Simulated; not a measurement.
# Na3F3O3Mo, r2SCAN: a self-consistent calculation at fixed positions

Program: an electronic-structure code (development build), plane waves with its own PAW datasets. The cell is a slab in vacuum. It was generated, and needn't be a real material.

## Input

Lengths are in Å, energies in eV and positions fractional. Keys for the starting density, mixing and convergence are left out.

```yaml
crystal:
  lattice:
    - [5.552041, 0.0, 0.0]
    - [0.211206, 5.884996, 0.0]
    - [0.0, 0.0, 14.738808]
  atoms:
    - { symbol: Na, position: [0.335432, 0.919477, 0.242006] }
    - { symbol: F, position: [0.225433, 0.285217, 0.237985] }
    - { symbol: F, position: [0.705894, 0.493212, 0.112663] }
    - { symbol: F, position: [0.10127, 0.60416, 0.034081] }
    - { symbol: O, position: [0.917152, 0.807578, 0.202536] }
    - { symbol: O, position: [0.027047, 0.069394, 0.039384] }
    - { symbol: O, position: [0.552271, 0.970672, 0.11028] }
    - { symbol: Mo, position: [0.852767, 0.850943, 0.086589] }
    - { symbol: Na, position: [0.836306, 0.389726, 0.240979] }
    - { symbol: Na, position: [0.339876, 0.322092, 0.087402] }
kpoints:
  mp_grid: { grid: [3, 3, 1], shift: [0.5, 0.5, 0.0] }
magnetization:
  spin_polarized: false
scf:
  occupations: { method: fermi_dirac }
  lower_state_search: "off"
hamiltonian:
  pseudopotentials: { kind: paw }
  xc: r2scan
basis:
  ecutwfc: 500
```

## Result

- Free energy: -13574.3594 eV per cell, -1357.4359 eV per atom (its zero depends on the PAW datasets)
- Energy extrapolated to zero smearing: -13574.3594 eV per cell
- Valence electrons: 80
- k-points at the start of the run: 5
- Spin: not polarised

Electrons near each atom are the smooth valence density's integral over a sphere (radii in Å: Na 1.40, F 0.96, O 0.95, Mo 1.40). The spheres may overlap, only waves up to 11 Å⁻¹ are summed, and the values aren't ionic charges.

| Atom | Electrons |
|---|---|
| Na 1 | 8.25 |
| F 2 | 6.71 |
| F 3 | 6.72 |
| F 4 | 6.70 |
| O 5 | 5.72 |
| O 6 | 5.66 |
| O 7 | 5.68 |
| Mo 8 | 13.62 |
| Na 9 | 8.31 |
| Na 10 | 8.33 |

Long-wave Fourier components of the smooth valence density, as its integral over the cell times exp(-iG·r), in electrons:

| h k l | d, Å | Re | Im |
|---|---|---|---|
| 0 0 1 | 14.739 | 45.0 | -53.0 |
| 0 0 2 | 7.369 | -5.24 | -42.6 |
| 0 1 0 | 5.885 | 3.23 | 1.65 |
| 1 0 0 | 5.548 | 12.3 | 1.38 |
| 0 1 1 | 5.465 | 0.91 | 2.47 |
| 0 1 -1 | 5.465 | 3.24 | 6.81 |
| 1 0 1 | 5.193 | 9.76 | -1.34 |
| 1 0 -1 | 5.193 | 7.35 | 8.33 |
| 0 0 3 | 4.913 | -6.64 | -11.1 |
| 0 1 2 | 4.599 | 4.07 | 3.25 |
| 0 1 -2 | 4.599 | -4.21 | 7.91 |
| 1 0 2 | 4.433 | 12.0 | -0.38 |
| 1 0 -2 | 4.433 | -3.80 | 4.22 |
| 1 1 0 | 4.111 | -13.5 | 4.17 |

This state isn't known to be the ground state.
